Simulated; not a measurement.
# Hg, HSE06: a self-consistent calculation at fixed positions

Program: an electronic-structure code (development build), plane waves with its own PAW datasets. The system is an isolated atom, molecule or cluster in a periodic box.

## Input

Lengths are in Å, energies in eV and positions fractional. Keys for the starting density, mixing and convergence are left out.

```yaml
crystal:
  lattice:
    - [10.969807, 0.0, 0.0]
    - [0.0, 10.969807, 0.0]
    - [0.0, 0.0, 10.969807]
  atoms:
    - { symbol: Hg, position: [0.5, 0.5, 0.5], spin: 1.0 }
kpoints:
  mp_grid: { grid: [1, 1, 1], shift: [0, 0, 0] }
magnetization:
  spin_polarized: true
scf:
  occupations: { method: fermi_dirac, width: 0.016 }
hamiltonian:
  pseudopotentials: { kind: paw }
  xc: hse06
basis:
  ecutwfc: 420
total_charge: 1
```

## Result

- Free energy: -13808.4471 eV per cell, -13808.4471 eV per atom (its zero depends on the PAW datasets)
- Valence electrons: 19
- k-points at the start of the run: 1
- Spin: collinear
- Total spin moment of the cell: about 1.0 μB

Electrons near each atom are the smooth valence density's integral over a sphere (radii in Å: Hg 1.40). The spheres may overlap, only waves up to 11 Å⁻¹ are summed, and the values aren't ionic charges. The spin moments are the program's own, from other spheres that don't overlap.

| Atom | Electrons | Spin moment, μB |
|---|---|---|
| Hg 1 | 18.12 | 1.00 |

Long-wave Fourier components of the smooth valence density, as its integral over the cell times exp(-iG·r), in electrons:

| h k l | d, Å | Re | Im |
|---|---|---|---|
| 0 0 1 | 10.970 | -18.4 | 0.00 |
| 0 1 0 | 10.970 | -18.4 | 0.00 |
| 1 0 0 | 10.970 | -18.4 | 0.00 |
| 0 1 1 | 7.757 | 17.8 | 0.00 |
| 0 1 -1 | 7.757 | 17.8 | 0.00 |
| 1 0 1 | 7.757 | 17.8 | 0.00 |
| 1 0 -1 | 7.757 | 17.8 | 0.00 |
| 1 1 0 | 7.757 | 17.8 | 0.00 |
| 1 -1 0 | 7.757 | 17.8 | 0.00 |
| 1 1 1 | 6.333 | -17.2 | 0.00 |
| 1 1 -1 | 6.333 | -17.2 | 0.00 |
| 1 -1 1 | 6.333 | -17.2 | 0.00 |
| 1 -1 -1 | 6.333 | -17.2 | 0.00 |
| 0 0 2 | 5.485 | 16.7 | 0.00 |

This state isn't known to be the ground state.
